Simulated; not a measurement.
# Yb3Sn3Au3, PBE: a self-consistent calculation at fixed positions

Program: an electronic-structure code (development build), plane waves with its own PAW datasets. The cell is a known structure type with other elements put in, at an estimated volume. It was generated, and needn't be a real material.

## Input

Lengths are in Å, energies in eV and positions fractional. Keys for the starting density, mixing and convergence are left out.

```yaml
crystal:
  lattice:
    - [3.81987123, 6.61620771, 0.0]
    - [-3.81987123, 6.61620771, 0.0]
    - [0.0, 0.0, 3.85517068]
  atoms:
    - { symbol: Yb, position: [0.585, 0.415, 0.5], spin: 1.0 }
    - { symbol: Yb, position: [0.415, 0.0, 0.5], spin: 1.0 }
    - { symbol: Yb, position: [0.0, 0.585, 0.5], spin: 1.0 }
    - { symbol: Sn, position: [0.245, 0.755, 0.0] }
    - { symbol: Sn, position: [0.755, 0.0, 0.0] }
    - { symbol: Sn, position: [0.0, 0.245, 0.0] }
    - { symbol: Au, position: [0.3333, 0.3334, 0.0] }
    - { symbol: Au, position: [0.6667, 0.6666, 0.0] }
    - { symbol: Au, position: [0.0, 0.0, 0.5] }
kpoints:
  mp_grid: { grid: [3, 3, 5], shift: [0.0, 0.0, 0.5] }
magnetization:
  spin_polarized: true
scf:
  occupations: { method: fermi_dirac, width: 0.0802 }
hamiltonian:
  pseudopotentials: { kind: paw }
  xc: pbe
basis:
  ecutwfc: 420
```

## Result

- Free energy: -98911.4154 eV per cell, -10990.1573 eV per atom (its zero depends on the PAW datasets)
- Energy extrapolated to zero smearing: -98911.3108 eV per cell
- Valence electrons: 171
- k-points at the start of the run: 12
- Spin: collinear, with every site's spin moment under 0.01 μB

Electrons near each atom are the smooth valence density's integral over a sphere (radii in Å: Yb 1.40, Sn 1.40, Au 1.40). The spheres may overlap, only waves up to 11 Å⁻¹ are summed, and the values aren't ionic charges.

| Atom | Electrons |
|---|---|
| Yb 1 | 22.09 |
| Yb 2 | 22.09 |
| Yb 3 | 22.09 |
| Sn 4 | 12.41 |
| Sn 5 | 12.41 |
| Sn 6 | 12.41 |
| Au 7 | 17.96 |
| Au 8 | 17.96 |
| Au 9 | 18.21 |

Long-wave Fourier components of the smooth valence density, as the integral over the cell of the density times exp(-iG·r), in electrons:

| h k l | d, Å | Re | Im |
|---|---|---|---|
| 0 1 0 | 6.616 | -2.74 | 0.00 |
| 1 1 0 | 6.616 | -2.72 | 0.00 |
| 1 0 0 | 6.616 | -2.72 | 0.00 |
| 0 0 1 | 3.855 | -12.5 | 0.00 |
| 1 2 0 | 3.820 | 9.75 | -16.3 |
| 1 -1 0 | 3.820 | 9.75 | -16.3 |
| 2 1 0 | 3.820 | 9.75 | 16.3 |
| 0 1 1 | 3.331 | -3.50 | 0.00 |
| 0 1 -1 | 3.331 | -3.50 | 0.00 |
| 1 0 1 | 3.331 | -3.49 | 0.00 |
| 1 0 -1 | 3.331 | -3.49 | 0.00 |
| 1 1 1 | 3.331 | -3.49 | 0.00 |
| 1 1 -1 | 3.331 | -3.49 | 0.00 |
| 0 2 0 | 3.308 | 25.2 | 0.00 |

This state isn't known to be the ground state.
